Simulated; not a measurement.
# BaRh2Si2, a composed functional: a self-consistent calculation at fixed positions

Program: an electronic-structure code (development build), plane waves with its own PAW datasets. The cell is a known structure type with other elements put in, then strained and with its atoms displaced. It was generated, and needn't be a real material.

## Input

Lengths are in Å, energies in eV and positions fractional. Keys for the starting density, mixing and convergence are left out.

```yaml
crystal:
  lattice:
    - [0.004759, 3.808463, -0.022026]
    - [3.697259, 0.004759, 0.015207]
    - [1.825588, 1.943433, -6.294399]
  atoms:
    - { symbol: Ba, position: [0.988097, 0.921397, 0.999707] }
    - { symbol: Rh, position: [0.765454, 0.308162, 0.510477] }
    - { symbol: Rh, position: [0.254925, 0.748241, 0.495071] }
    - { symbol: Si, position: [0.366498, 0.323812, 0.319857] }
    - { symbol: Si, position: [0.677968, 0.625767, 0.716893] }
kpoints:
  mp_grid: { grid: [5, 5, 3], shift: [0.5, 0.0, 0.5] }
magnetization:
  spin_polarized: false
scf:
  occupations: { method: fermi_dirac }
  lower_state_search: "off"
hamiltonian:
  pseudopotentials: { kind: paw }
  xc: { exchange: { rpbe: 0.69, rpw86: 0.31 }, correlation: pbe }
basis:
  ecutwfc: 420
```

## Result

- Free energy: -20100.6656 eV per cell, -4020.1331 eV per atom (its zero depends on the PAW datasets)
- Energy extrapolated to zero smearing: -20100.6427 eV per cell
- Valence electrons: 52
- k-points at the start of the run: 38
- Spin: not polarised

Electrons near each atom are the smooth valence density's integral over a sphere (radii in Å: Ba 1.40, Rh 1.40, Si 1.40). The spheres may overlap, only waves up to 11 Å⁻¹ are summed, and the values aren't ionic charges.

| Atom | Electrons |
|---|---|
| Ba 1 | 7.50 |
| Rh 2 | 17.12 |
| Rh 3 | 17.10 |
| Si 4 | 4.56 |
| Si 5 | 4.45 |

Long-wave Fourier components of the smooth valence density, as its integral over the cell times exp(-iG·r), in electrons:

| h k l | d, Å | Re | Im |
|---|---|---|---|
| 0 0 1 | 6.290 | -24.7 | 0.77 |
| 1 0 1 | 3.657 | 0.57 | 1.08 |
| 1 0 0 | 3.633 | 3.52 | 0.59 |
| 0 1 0 | 3.555 | -2.43 | 2.66 |
| 0 1 1 | 3.539 | 7.62 | 0.96 |
| 0 0 2 | 3.145 | 23.8 | -0.28 |
| 1 0 2 | 2.836 | 7.29 | -0.67 |
| 1 0 -1 | 2.803 | 4.97 | 0.16 |
| 0 1 -1 | 2.785 | 6.90 | 1.40 |
| 0 1 2 | 2.762 | -1.43 | 2.43 |
| 1 1 1 | 2.656 | -14.1 | 6.03 |
| 1 -1 0 | 2.649 | -14.9 | -3.74 |
| 1 -1 1 | 2.454 | 19.2 | 0.94 |
| 1 1 2 | 2.449 | 17.6 | -3.35 |

This state isn't known to be the ground state.
